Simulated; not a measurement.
# I2Sb2Br2, r2SCAN: a self-consistent calculation at fixed positions

Program: an electronic-structure code (development build), plane waves with its own PAW datasets. The cell is a known structure type with other elements put in, at an estimated volume. It was generated, and needn't be a real material.

## Input

Lengths are in Å, energies in eV and positions fractional. Keys for the starting density, mixing and convergence are left out.

```yaml
crystal:
  lattice:
    - [4.549051, 0.0, 0.0]
    - [0.0, 3.942511, 0.0]
    - [0.0, 0.0, 9.042149]
  atoms:
    - { symbol: I, position: [0.0, 0.5, 0.121] }
    - { symbol: I, position: [0.5, 0.0, 0.879] }
    - { symbol: Sb, position: [0.0, 0.0, 0.97] }
    - { symbol: Sb, position: [0.5, 0.5, 0.03] }
    - { symbol: Br, position: [0.0, 0.0, 0.345] }
    - { symbol: Br, position: [0.5, 0.5, 0.655] }
kpoints:
  mp_grid: { grid: [4, 5, 2], shift: [0.5, 0.0, 0.0] }
magnetization:
  spin_polarized: false
scf:
  occupations: { method: fermi_dirac }
  lower_state_search: "off"
hamiltonian:
  pseudopotentials: { kind: paw }
  xc: r2scan
basis:
  ecutwfc: 500
```

## Result

- Free energy: -33619.7891 eV per cell, -5603.2982 eV per atom (its zero depends on the PAW datasets)
- Energy extrapolated to zero smearing: -33619.7387 eV per cell
- Valence electrons: 78
- k-points at the start of the run: 12
- Spin: not polarised

Electrons near each atom are the smooth valence density's integral over a sphere (radii in Å: I 1.40, Sb 1.40, Br 1.40). The spheres may overlap, only waves up to 11 Å⁻¹ are summed, and the values aren't ionic charges.

| Atom | Electrons |
|---|---|
| I 1 | 15.85 |
| I 2 | 15.85 |
| Sb 3 | 14.23 |
| Sb 4 | 14.23 |
| Br 5 | 6.11 |
| Br 6 | 6.11 |

Long-wave Fourier components of the smooth valence density, as its integral over the cell times exp(-iG·r), in electrons:

| h k l | d, Å | Re | Im |
|---|---|---|---|
| 0 0 1 | 9.042 | 42.9 | 0.00 |
| 0 0 2 | 4.521 | 19.4 | 0.00 |
| 1 0 1 | 4.064 | 0.00 | -20.1 |
| 1 0 -1 | 4.064 | 0.00 | 20.1 |
| 0 1 1 | 3.614 | 0.00 | 13.1 |
| 0 1 -1 | 3.614 | 0.00 | -13.1 |
| 1 0 2 | 3.207 | 0.00 | -8.31 |
| 1 0 -2 | 3.207 | 0.00 | 8.31 |
| 0 0 3 | 3.014 | 7.92 | 0.00 |
| 1 1 0 | 2.979 | 3.42 | 0.00 |
| 1 -1 0 | 2.979 | 3.42 | 0.00 |
| 0 1 2 | 2.971 | 0.00 | 31.6 |
| 0 1 -2 | 2.971 | 0.00 | -31.6 |
| 1 0 3 | 2.513 | 0.00 | -5.60 |

This state isn't known to be the ground state.
